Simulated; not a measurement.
# O8Lu2V2, PBE with spin-orbit coupling: a self-consistent calculation at fixed positions

Program: an electronic-structure code (development build), plane waves with its own PAW datasets. The cell is strained, with displaced atoms. It was generated, and needn't be a real material.

## Input

Lengths are in Å, energies in eV and positions fractional. Keys for the starting density, mixing and convergence are left out.

```yaml
crystal:
  lattice:
    - [-3.57530718, 3.69977923, 3.04140475]
    - [3.68999479, -3.74535737, 3.22290117]
    - [3.50135777, 3.67140796, -3.0930207]
  atoms:
    - { symbol: O, position: [0.53924249, 0.35020007, 0.18956471] }
    - { symbol: O, position: [0.08935688, 0.4109038, 0.30424459] }
    - { symbol: O, position: [0.16569355, 0.35739172, 0.82954566] }
    - { symbol: O, position: [0.09564583, 0.7845711, 0.68179918] }
    - { symbol: O, position: [0.20862486, 0.90269308, 0.30922094] }
    - { symbol: O, position: [0.65012361, 0.46085094, 0.80983622] }
    - { symbol: O, position: [0.59260846, 0.90857977, 0.68969665] }
    - { symbol: O, position: [0.64571908, 0.83355708, 0.17815036] }
    - { symbol: Lu, position: [0.99208989, 0.98959435, 0.99634508] }
    - { symbol: Lu, position: [0.74685217, 0.24646806, 0.49421571] }
    - { symbol: V, position: [0.49061869, 0.4926077, 0.99335062] }
    - { symbol: V, position: [0.25499748, 0.76386199, 0.51264407] }
kpoints:
  mp_grid: { grid: [4, 4, 4], shift: [0.0, 0.5, 0.5] }
magnetization:
  noncollinear: true
  spin_orbit: true
scf:
  occupations: { method: fermi_dirac }
hamiltonian:
  pseudopotentials: { kind: paw_fr }
  xc: pbe
basis:
  ecutwfc: 420
```

## Result

- Free energy: -39877.4473 eV per cell, -3323.1206 eV per atom (its zero depends on the PAW datasets)
- Energy extrapolated to zero smearing: -39877.4473 eV per cell
- Valence electrons: 124
- k-points at the start of the run: 32
- Spin: spinor wavefunctions, with every site's spin moment under 0.01 μB

Electrons near each atom are the smooth valence density's integral over a sphere (radii in Å: O 0.95, Lu 1.40, V 1.40). The spheres may overlap, only waves up to 11 Å⁻¹ are summed, and the values aren't ionic charges.

| Atom | Electrons |
|---|---|
| O 1 | 5.72 |
| O 2 | 5.69 |
| O 3 | 5.83 |
| O 4 | 5.90 |
| O 5 | 5.71 |
| O 6 | 5.80 |
| O 7 | 5.77 |
| O 8 | 5.76 |
| Lu 9 | 22.70 |
| Lu 10 | 22.68 |
| V 11 | 15.81 |
| V 12 | 15.60 |

Long-wave Fourier components of the smooth valence density, as its integral over the cell times exp(-iG·r), in electrons:

| h k l | d, Å | Re | Im |
|---|---|---|---|
| 1 -1 0 | 5.197 | -0.38 | -0.99 |
| 0 0 1 | 5.095 | 0.99 | 0.55 |
| 0 1 0 | 4.808 | 8.13 | -6.35 |
| 0 1 -1 | 4.804 | 7.05 | 7.52 |
| 1 0 0 | 4.739 | 6.49 | 7.93 |
| 1 0 -1 | 4.638 | 6.51 | -6.65 |
| 1 -1 1 | 3.685 | 62.1 | 2.26 |
| 1 -1 -1 | 3.593 | 61.5 | 0.81 |
| 1 1 -1 | 3.130 | 0.20 | 2.23 |
| 1 -2 1 | 2.959 | 2.61 | 1.05 |
| 1 -2 0 | 2.935 | 1.39 | -4.47 |
| 1 0 1 | 2.891 | 4.21 | -3.31 |
| 2 -1 0 | 2.889 | 2.48 | -3.19 |
| 0 1 1 | 2.884 | -0.04 | 3.70 |

This state isn't known to be the ground state.
